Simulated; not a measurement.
# Zr4N4Se2, BLYP: a self-consistent calculation at fixed positions

Program: an electronic-structure code (development build), plane waves with its own PAW datasets. The cell is a known structure type with other elements put in, at an estimated volume. It was generated, and needn't be a real material.

## Input

Lengths are in Å, energies in eV and positions fractional. Keys for the starting density, mixing and convergence are left out.

```yaml
crystal:
  lattice:
    - [3.674363, 0.0, 0.0]
    - [-1.837181, 3.182094, 0.0]
    - [0.0, 0.0, 13.042919]
  atoms:
    - { symbol: Zr, position: [0.3333, 0.6667, 0.8975] }
    - { symbol: Zr, position: [0.6666, 0.3333, 0.3975] }
    - { symbol: Zr, position: [0.3333, 0.6667, 0.6025] }
    - { symbol: Zr, position: [0.6667, 0.3334, 0.1025] }
    - { symbol: "N", position: [0.3333, 0.6667, 0.0809] }
    - { symbol: "N", position: [0.6666, 0.3333, 0.5809] }
    - { symbol: "N", position: [0.3333, 0.6667, 0.4191] }
    - { symbol: "N", position: [0.6667, 0.3334, 0.9191] }
    - { symbol: Se, position: [0.0, 0.0, 0.25] }
    - { symbol: Se, position: [0.0, 0.0, 0.75] }
kpoints:
  mp_grid: { grid: [6, 6, 2], shift: [0.0, 0.0, 0.0] }
magnetization:
  spin_polarized: false
scf:
  occupations: { method: fermi_dirac }
  lower_state_search: "off"
hamiltonian:
  pseudopotentials: { kind: paw }
  xc: blyp
basis:
  ecutwfc: 420
```

## Result

- Free energy: -29303.7261 eV per cell, -2930.3726 eV per atom (its zero depends on the PAW datasets)
- Energy extrapolated to zero smearing: -29303.7236 eV per cell
- Valence electrons: 100
- k-points at the start of the run: 26
- Spin: not polarised

Electrons near each atom are the smooth valence density's integral over a sphere (radii in Å: Zr 1.40, N 1.02, Se 1.40). The spheres may overlap, only waves up to 11 Å⁻¹ are summed, and the values aren't ionic charges.

| Atom | Electrons |
|---|---|
| Zr 1 | 10.19 |
| Zr 2 | 10.19 |
| Zr 3 | 10.19 |
| Zr 4 | 10.19 |
| N 5 | 5.00 |
| N 6 | 5.00 |
| N 7 | 5.00 |
| N 8 | 5.00 |
| Se 9 | 15.29 |
| Se 10 | 15.29 |

Long-wave Fourier components of the smooth valence density, as its integral over the cell times exp(-iG·r), in electrons:

| h k l | d, Å | Re | Im |
|---|---|---|---|
| 0 0 2 | 6.521 | -8.30 | 0.00 |
| 0 0 4 | 3.261 | -5.31 | 0.00 |
| 0 1 0 | 3.182 | 2.65 | 0.00 |
| 1 0 0 | 3.182 | 2.65 | 0.00 |
| 1 -1 0 | 3.182 | 2.64 | -0.01 |
| 0 1 1 | 3.091 | -6.55 | 0.00 |
| 0 1 -1 | 3.091 | 6.54 | 0.00 |
| 1 0 1 | 3.091 | 6.55 | 0.00 |
| 1 0 -1 | 3.091 | -6.54 | 0.00 |
| 1 -1 1 | 3.091 | -6.55 | 0.00 |
| 1 -1 -1 | 3.091 | 6.55 | 0.00 |
| 0 1 2 | 2.860 | -28.0 | 0.00 |
| 0 1 -2 | 2.860 | -28.0 | 0.00 |
| 1 0 2 | 2.860 | -28.0 | 0.00 |

This state isn't known to be the ground state.
